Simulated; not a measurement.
# Tl3Sn3Mg3, r2SCAN: a self-consistent calculation at fixed positions

Program: an electronic-structure code (development build), plane waves with its own PAW datasets. The cell is a known structure type with other elements put in, at an estimated volume, with no exact symmetry. It was generated, and needn't be a real material.

## Input

Lengths are in Å, energies in eV and positions fractional. Keys for the starting density, mixing and convergence are left out.

```yaml
crystal:
  lattice:
    - [3.46946741, 6.49998897, -0.22643317]
    - [-3.9690431, 6.78841938, -0.12092158]
    - [-0.06464934, -0.12287937, 4.67693335]
  atoms:
    - { symbol: Tl, position: [0.362002, 0.308463, 0.521062] }
    - { symbol: Tl, position: [0.653593, 0.674309, 0.492224] }
    - { symbol: Sn, position: [0.563549, 0.459685, 0.963318] }
    - { symbol: Sn, position: [0.418987, 0.975938, 0.014308] }
    - { symbol: Sn, position: [0.981487, 0.570844, 0.030944] }
    - { symbol: Tl, position: [0.007475, 0.988781, 0.00433] }
    - { symbol: Mg, position: [0.191885, 0.776806, 0.476239] }
    - { symbol: Mg, position: [0.761132, 0.981293, 0.494747] }
    - { symbol: Mg, position: [0.002876, 0.233765, 0.501416] }
kpoints:
  mp_grid: { grid: [3, 3, 4], shift: [0.5, 0.5, 0.0] }
magnetization:
  spin_polarized: false
scf:
  occupations: { method: fermi_dirac, width: 0.0197 }
  lower_state_search: "off"
hamiltonian:
  pseudopotentials: { kind: paw }
  xc: r2scan
basis:
  ecutwfc: 500
```

## Result

- Free energy: -58269.0986 eV per cell, -6474.3443 eV per atom (its zero depends on the PAW datasets)
- Energy extrapolated to zero smearing: -58269.0948 eV per cell
- Valence electrons: 111
- k-points at the start of the run: 19
- Spin: not polarised

Electrons near each atom are the smooth valence density's integral over a sphere (radii in Å: Tl 1.40, Sn 1.40, Mg 1.40). The spheres may overlap, only waves up to 11 Å⁻¹ are summed, and the values aren't ionic charges.

| Atom | Electrons |
|---|---|
| Tl 1 | 11.36 |
| Tl 2 | 11.41 |
| Sn 3 | 12.10 |
| Sn 4 | 12.14 |
| Sn 5 | 12.09 |
| Tl 6 | 11.48 |
| Mg 7 | 8.93 |
| Mg 8 | 8.92 |
| Mg 9 | 8.78 |

Long-wave Fourier components of the smooth valence density, as its integral over the cell times exp(-iG·r), in electrons:

| h k l | d, Å | Re | Im |
|---|---|---|---|
| 0 1 0 | 6.698 | 2.66 | 5.33 |
| 1 1 0 | 6.622 | 0.59 | -3.31 |
| 1 0 0 | 6.270 | 0.69 | 0.76 |
| 0 0 1 | 4.670 | -2.52 | -1.49 |
| 1 2 0 | 3.930 | 7.54 | 0.88 |
| 1 1 -1 | 3.918 | 2.19 | -8.57 |
| 1 0 -1 | 3.842 | 1.01 | 2.91 |
| 0 1 1 | 3.832 | 1.83 | 1.14 |
| 0 1 -1 | 3.830 | -6.58 | 5.60 |
| 1 1 1 | 3.723 | 1.11 | -2.49 |
| 1 -1 0 | 3.710 | 11.1 | -5.72 |
| 2 1 0 | 3.671 | 8.15 | 0.84 |
| 1 0 1 | 3.656 | -0.64 | -5.45 |
| 0 2 0 | 3.349 | 12.3 | 2.71 |

This state isn't known to be the ground state.
